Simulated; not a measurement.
# Rb4O4H4F4, r2SCAN: a self-consistent calculation at fixed positions

Program: an electronic-structure code (development build), plane waves with its own PAW datasets. The cell is a known structure type with other elements put in, then strained and with its atoms displaced. It was generated, and needn't be a real material.

## Input

Lengths are in Å, energies in eV and positions fractional. Keys for the starting density, mixing and convergence are left out.

```yaml
crystal:
  lattice:
    - [12.019521, -0.071387, 0.61962]
    - [-0.021724, 3.871701, 0.118464]
    - [0.285729, 0.179514, 5.912331]
  atoms:
    - { symbol: Rb, position: [0.139572, 0.742348, 0.530744] }
    - { symbol: Rb, position: [0.359023, 0.247351, 0.028284] }
    - { symbol: Rb, position: [0.63697, 0.742344, 0.977729] }
    - { symbol: Rb, position: [0.859558, 0.249647, 0.469877] }
    - { symbol: O, position: [0.446616, 0.756513, 0.782492] }
    - { symbol: O, position: [0.050886, 0.252674, 0.290434] }
    - { symbol: O, position: [0.951061, 0.745857, 0.711462] }
    - { symbol: O, position: [0.552403, 0.250738, 0.20479] }
    - { symbol: H, position: [0.940821, 0.749959, 0.895914] }
    - { symbol: H, position: [0.562815, 0.249358, 0.409239] }
    - { symbol: H, position: [0.442088, 0.740949, 0.592705] }
    - { symbol: H, position: [0.061745, 0.25034, 0.100503] }
    - { symbol: F, position: [0.204298, 0.25286, 0.774341] }
    - { symbol: F, position: [0.295381, 0.751302, 0.283144] }
    - { symbol: F, position: [0.701978, 0.242941, 0.733643] }
    - { symbol: F, position: [0.797851, 0.744431, 0.221134] }
kpoints:
  mp_grid: { grid: [2, 5, 3], shift: [0.0, 0.0, 0.5] }
magnetization:
  spin_polarized: false
scf:
  occupations: { method: gaussian, width: 0.1132 }
  lower_state_search: "off"
hamiltonian:
  pseudopotentials: { kind: paw }
  xc: r2scan
basis:
  ecutwfc: 500
```

## Result

- Free energy: -18681.4405 eV per cell, -1167.5900 eV per atom (its zero depends on the PAW datasets)
- Energy extrapolated to zero smearing: -18681.3313 eV per cell
- Valence electrons: 92
- k-points at the start of the run: 16
- Spin: not polarised

Electrons near each atom are the smooth valence density's integral over a sphere (radii in Å: Rb 1.40, O 0.95, H 0.66, F 0.96). The spheres may overlap, only waves up to 11 Å⁻¹ are summed, and the values aren't ionic charges.

| Atom | Electrons |
|---|---|
| Rb 1 | 7.57 |
| Rb 2 | 7.55 |
| Rb 3 | 7.56 |
| Rb 4 | 7.56 |
| O 5 | 5.52 |
| O 6 | 5.53 |
| O 7 | 5.55 |
| O 8 | 5.47 |
| H 9 | 0.78 |
| H 10 | 0.59 |
| H 11 | 0.71 |
| H 12 | 0.73 |
| F 13 | 6.63 |
| F 14 | 6.64 |
| F 15 | 6.64 |
| F 16 | 6.63 |

Long-wave Fourier components of the smooth valence density, as its integral over the cell times exp(-iG·r), in electrons:

| h k l | d, Å | Re | Im |
|---|---|---|---|
| 1 0 0 | 11.975 | 0.00 | -0.26 |
| 2 0 0 | 5.987 | -7.34 | -0.19 |
| 0 0 1 | 5.881 | 0.15 | 0.07 |
| 1 0 1 | 5.502 | -18.5 | 0.76 |
| 1 0 -1 | 5.081 | -19.0 | 0.99 |
| 2 0 1 | 4.423 | 4.54 | -0.29 |
| 2 0 -1 | 4.000 | -4.64 | -0.64 |
| 3 0 0 | 3.991 | 0.38 | 0.55 |
| 0 1 0 | 3.866 | -0.48 | -0.04 |
| 1 -1 0 | 3.696 | -0.73 | -0.12 |
| 1 1 0 | 3.662 | -0.39 | 0.10 |
| 3 0 1 | 3.468 | 12.3 | 0.59 |
| 0 1 1 | 3.326 | 0.17 | -0.35 |
| 2 -1 0 | 3.272 | 7.08 | 0.08 |

This state isn't known to be the ground state.
